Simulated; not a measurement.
# Al6Zr2, r2SCAN: a self-consistent calculation at fixed positions

Program: an electronic-structure code (development build), plane waves with its own PAW datasets. The cell matches entry 2100751 of the Crystallography Open Database, at 1.040 times its volume per atom.

## Input

Lengths are in Å, energies in eV and positions fractional. Keys for the starting density, mixing and convergence are left out.

```yaml
crystal:
  lattice:
    - [-2.02619271, 2.02619271, 8.75620448]
    - [2.02619271, -2.02619271, 8.75620448]
    - [2.02619271, 2.02619271, -8.75620448]
  atoms:
    - { symbol: Al, position: [0.5, 0.0, 0.5] }
    - { symbol: Al, position: [0.0, 0.5, 0.5] }
    - { symbol: Al, position: [0.75, 0.25, 0.5] }
    - { symbol: Al, position: [0.25, 0.75, 0.5] }
    - { symbol: Al, position: [0.37498, 0.37498, 0.0] }
    - { symbol: Al, position: [0.62502, 0.62502, 0.0] }
    - { symbol: Zr, position: [0.11886, 0.11886, 0.0] }
    - { symbol: Zr, position: [0.88114, 0.88114, 0.0] }
kpoints:
  mp_grid: { grid: [5, 5, 6], shift: [0.5, 0.5, 0.0] }
magnetization:
  spin_polarized: false
scf:
  occupations: { method: gaussian, width: 0.047 }
  lower_state_search: "off"
hamiltonian:
  pseudopotentials: { kind: paw }
  xc: r2scan
basis:
  ecutwfc: 500
```

## Result

- Free energy: -11636.6607 eV per cell, -1454.5826 eV per atom (its zero depends on the PAW datasets)
- Energy extrapolated to zero smearing: -11636.6600 eV per cell
- Valence electrons: 42
- k-points at the start of the run: 48
- Spin: not polarised

Electrons near each atom are the smooth valence density's integral over a sphere (radii in Å: Al 1.40, Zr 1.40). The spheres may overlap, only waves up to 11 Å⁻¹ are summed, and the values aren't ionic charges.

| Atom | Electrons |
|---|---|
| Al 1 | 2.18 |
| Al 2 | 2.18 |
| Al 3 | 2.05 |
| Al 4 | 2.05 |
| Al 5 | 2.14 |
| Al 6 | 2.14 |
| Zr 7 | 10.13 |
| Zr 8 | 10.13 |

Long-wave Fourier components of the smooth valence density, as its integral over the cell times exp(-iG·r), in electrons:

| h k l | d, Å | Re | Im |
|---|---|---|---|
| 1 1 -1 | 8.756 | 1.67 | 0.00 |
| 2 2 -2 | 4.378 | -13.7 | 0.00 |
| 0 1 0 | 3.948 | 9.77 | 0.00 |
| 0 1 -1 | 3.948 | 9.77 | 0.00 |
| 1 0 0 | 3.948 | 9.77 | 0.00 |
| 1 0 -1 | 3.948 | 9.77 | 0.00 |
| 1 2 -2 | 3.329 | -7.16 | 0.00 |
| 1 2 -1 | 3.329 | -7.17 | 0.00 |
| 2 1 -2 | 3.329 | -7.16 | 0.00 |
| 2 1 -1 | 3.329 | -7.17 | 0.00 |
| 3 3 -3 | 2.919 | -2.65 | 0.00 |
| 0 0 1 | 2.865 | 10.3 | 0.00 |
| 1 -1 0 | 2.865 | 10.3 | 0.00 |
| 0 2 -1 | 2.723 | 0.75 | 0.00 |

This state isn't known to be the ground state.
